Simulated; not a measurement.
# B2Co3Hf, HSE06: a self-consistent calculation at fixed positions

Program: an electronic-structure code (development build), plane waves with its own PAW datasets. The cell matches entry 1511014 of the Crystallography Open Database, at 1.007 times its volume per atom.

## Input

Lengths are in Å, energies in eV and positions fractional. Keys for the starting density, mixing and convergence are left out.

```yaml
crystal:
  lattice:
    - [2.425845, 4.201684, 0.0]
    - [-2.425845, 4.201684, 0.0]
    - [0.0, 0.0, 3.043333]
  atoms:
    - { symbol: B, position: [0.3333, 0.3334, 0.0] }
    - { symbol: B, position: [0.6666, 0.6667, 0.0] }
    - { symbol: Co, position: [0.5, 0.5, 0.5], spin: 3.0 }
    - { symbol: Co, position: [0.5, 0.0, 0.5], spin: -3.0 }
    - { symbol: Co, position: [0.0, 0.5, 0.5], spin: 3.0 }
    - { symbol: Hf, position: [0.0, 0.0, 0.0] }
kpoints:
  mp_grid: { grid: [4, 4, 6], shift: [0, 0, 0] }
magnetization:
  spin_polarized: true
scf:
  occupations: { method: gaussian, width: 0.0341 }
hamiltonian:
  pseudopotentials: { kind: paw }
  xc: hse06
basis:
  ecutwfc: 420
```

## Result

- Free energy: -31408.2204 eV per cell, -5234.7034 eV per atom (its zero depends on the PAW datasets)
- Energy extrapolated to zero smearing: -31408.2201 eV per cell
- Valence electrons: 83
- k-points at the start of the run: 40
- Spin: collinear
- Total spin moment of the cell: about 1.2 μB

Electrons near each atom are the smooth valence density's integral over a sphere (radii in Å: B 1.15, Co 1.39, Hf 1.40). The spheres may overlap, only waves up to 11 Å⁻¹ are summed, and the values aren't ionic charges. The spin moments are the program's own, from other spheres that don't overlap.

| Atom | Electrons | Spin moment, μB |
|---|---|---|
| B 1 | 3.13 | -0.03 |
| B 2 | 3.13 | -0.03 |
| Co 3 | 17.60 | 1.37 |
| Co 4 | 17.60 | -1.37 |
| Co 5 | 17.60 | 1.37 |
| Hf 6 | 23.81 | -0.01 |

Long-wave Fourier components of the smooth valence density, as its integral over the cell times exp(-iG·r), in electrons:

| h k l | d, Å | Re | Im |
|---|---|---|---|
| 0 1 0 | 4.202 | 4.26 | 0.00 |
| 1 0 0 | 4.202 | 4.27 | 0.00 |
| 1 1 0 | 4.202 | 4.27 | 0.00 |
| 0 0 1 | 3.043 | -17.9 | 0.00 |
| 0 1 1 | 2.465 | 25.2 | 0.00 |
| 0 1 -1 | 2.465 | 25.2 | 0.00 |
| 1 0 1 | 2.465 | 25.2 | 0.00 |
| 1 0 -1 | 2.465 | 25.2 | 0.00 |
| 1 1 1 | 2.465 | 25.2 | 0.00 |
| 1 1 -1 | 2.465 | 25.2 | 0.00 |
| 1 -1 0 | 2.426 | 5.31 | 0.00 |
| 1 2 0 | 2.426 | 5.31 | 0.00 |
| 2 1 0 | 2.426 | 5.38 | 0.00 |
| 0 2 0 | 2.101 | 42.0 | 0.00 |

This state isn't known to be the ground state.
